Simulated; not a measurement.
# Hg6S4Cl4, r2SCAN: a self-consistent calculation at fixed positions

Program: an electronic-structure code (development build), plane waves with its own PAW datasets. The cell is strained, with displaced atoms. It was generated, and needn't be a real material.

## Input

Lengths are in Å, energies in eV and positions fractional. Keys for the starting density, mixing and convergence are left out.

```yaml
crystal:
  lattice:
    - [-4.473901, 4.476319, 4.475254]
    - [4.476011, -4.473749, 4.474795]
    - [4.473314, 4.473162, -4.472685]
  atoms:
    - { symbol: Hg, position: [0.234906, 0.594054, 0.333293] }
    - { symbol: Hg, position: [0.739359, 0.916414, 0.183027] }
    - { symbol: Hg, position: [0.26789, 0.244108, 0.540596] }
    - { symbol: Hg, position: [0.203827, 0.782161, 0.963169] }
    - { symbol: Hg, position: [0.542029, 0.324867, 0.244805] }
    - { symbol: Hg, position: [0.917244, 0.192666, 0.758913] }
    - { symbol: S, position: [0.575992, 0.544331, 0.537123] }
    - { symbol: S, position: [0.491131, 0.97517, 0.97065] }
    - { symbol: S, position: [0.955937, 0.50603, 0.998929] }
    - { symbol: S, position: [0.993777, 0.973665, 0.486332] }
    - { symbol: Cl, position: [0.035194, 0.014317, 0.012467] }
    - { symbol: Cl, position: [0.478381, 0.996693, 0.45368] }
    - { symbol: Cl, position: [0.507352, 0.528855, 0.025485] }
    - { symbol: Cl, position: [0.988987, 0.487729, 0.480338] }
kpoints:
  mp_grid: { grid: [3, 3, 3], shift: [0.0, 0.0, 0.0] }
magnetization:
  spin_polarized: false
scf:
  occupations: { method: fermi_dirac }
  lower_state_search: "off"
hamiltonian:
  pseudopotentials: { kind: paw }
  xc: r2scan
basis:
  ecutwfc: 500
```

## Result

- Free energy: -90929.5464 eV per cell, -6494.9676 eV per atom (its zero depends on the PAW datasets)
- Energy extrapolated to zero smearing: -90929.5464 eV per cell
- Valence electrons: 172
- k-points at the start of the run: 14
- Spin: not polarised

Electrons near each atom are the smooth valence density's integral over a sphere (radii in Å: Hg 1.40, S 1.32, Cl 1.28). The spheres may overlap, only waves up to 11 Å⁻¹ are summed, and the values aren't ionic charges.

| Atom | Electrons |
|---|---|
| Hg 1 | 18.50 |
| Hg 2 | 18.74 |
| Hg 3 | 18.59 |
| Hg 4 | 18.73 |
| Hg 5 | 18.68 |
| Hg 6 | 18.52 |
| S 7 | 5.33 |
| S 8 | 5.52 |
| S 9 | 5.34 |
| S 10 | 5.52 |
| Cl 11 | 6.22 |
| Cl 12 | 6.21 |
| Cl 13 | 6.25 |
| Cl 14 | 6.21 |

Long-wave Fourier components of the smooth valence density, as the integral over the cell of the density times exp(-iG·r), in electrons:

| h k l | d, Å | Re | Im |
|---|---|---|---|
| 1 0 0 | 6.330 | 2.05 | -18.9 |
| 0 1 0 | 6.330 | 3.10 | -10.6 |
| 1 -1 0 | 6.329 | -0.66 | 15.4 |
| 0 0 1 | 6.328 | 0.31 | -25.2 |
| 1 0 -1 | 6.327 | 0.44 | -16.7 |
| 0 1 -1 | 6.327 | -1.09 | 18.1 |
| 1 1 -1 | 4.475 | -16.3 | -5.91 |
| 1 -1 1 | 4.475 | -21.8 | -5.98 |
| 1 -1 -1 | 4.475 | -11.5 | -1.93 |
| 1 1 0 | 3.655 | 18.3 | 21.4 |
| 1 0 1 | 3.655 | 7.46 | 38.4 |
| 0 1 1 | 3.654 | 27.5 | 35.6 |
| 2 -1 0 | 3.654 | -23.9 | 36.0 |
| 1 -2 0 | 3.654 | 16.1 | 39.1 |

This state isn't known to be the ground state.
